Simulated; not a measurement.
# F6HgPd, PBE with spin-orbit coupling: a self-consistent calculation at fixed positions

Program: an electronic-structure code (development build), plane waves with its own PAW datasets. The cell is a known structure type with other elements put in, then strained and with its atoms displaced. It was generated, and needn't be a real material.

## Input

Lengths are in Å, energies in eV and positions fractional. Keys for the starting density, mixing and convergence are left out.

```yaml
crystal:
  lattice:
    - [4.979296, -0.005974, -0.007731]
    - [-2.494822, 4.307643, -0.000471]
    - [-2.498736, 1.433103, 4.763723]
  atoms:
    - { symbol: F, position: [0.251691, 0.089863, 0.780705] }
    - { symbol: F, position: [0.902909, 0.372393, 0.735173] }
    - { symbol: F, position: [0.657005, 0.74875, 0.764136] }
    - { symbol: F, position: [0.717062, 0.93472, 0.197641] }
    - { symbol: F, position: [0.093322, 0.674518, 0.195623] }
    - { symbol: F, position: [0.424931, 0.348403, 0.149123] }
    - { symbol: Hg, position: [0.448716, 0.571424, 0.408407] }
    - { symbol: Pd, position: [0.977188, 0.025588, 0.991453] }
kpoints:
  mp_grid: { grid: [5, 5, 4], shift: [0.5, 0.5, 0.0] }
magnetization:
  noncollinear: true
  spin_orbit: true
scf:
  occupations: { method: fermi_dirac }
hamiltonian:
  pseudopotentials: { kind: paw_fr }
  xc: pbe
basis:
  ecutwfc: 420
```

## Result

- Free energy: -25668.7931 eV per cell, -3208.5991 eV per atom (its zero depends on the PAW datasets)
- Energy extrapolated to zero smearing: -25668.7911 eV per cell
- Valence electrons: 80
- k-points at the start of the run: 51
- Spin: spinor wavefunctions, with every site's spin moment under 0.01 μB

Electrons near each atom are the smooth valence density's integral over a sphere (radii in Å: F 0.96, Hg 1.40, Pd 1.40). The spheres may overlap, only waves up to 11 Å⁻¹ are summed, and the values aren't ionic charges.

| Atom | Electrons |
|---|---|
| F 1 | 6.64 |
| F 2 | 6.77 |
| F 3 | 6.72 |
| F 4 | 6.85 |
| F 5 | 6.94 |
| F 6 | 6.68 |
| Hg 7 | 19.21 |
| Pd 8 | 18.51 |

Long-wave Fourier components of the smooth valence density, as its integral over the cell times exp(-iG·r), in electrons:

| h k l | d, Å | Re | Im |
|---|---|---|---|
| 0 0 1 | 4.761 | 10.2 | -6.06 |
| 1 -1 -1 | 4.132 | 0.69 | -2.91 |
| 0 1 0 | 4.124 | 0.00 | 5.64 |
| 1 0 0 | 4.118 | -0.87 | -0.53 |
| 1 0 -1 | 3.693 | 26.3 | -6.58 |
| 1 -1 0 | 3.690 | 26.2 | 13.3 |
| 0 1 1 | 3.683 | 31.9 | 1.36 |
| 1 -1 -2 | 2.753 | 20.0 | -3.73 |
| 0 1 -1 | 2.751 | 12.3 | -12.9 |
| 1 0 1 | 2.744 | 13.3 | 11.5 |
| 2 -1 -1 | 2.490 | 8.36 | 8.73 |
| 1 -2 -1 | 2.489 | -3.81 | 7.95 |
| 1 1 0 | 2.484 | 11.1 | 0.59 |
| 1 0 -2 | 2.385 | -0.49 | 3.71 |

This state isn't known to be the ground state.
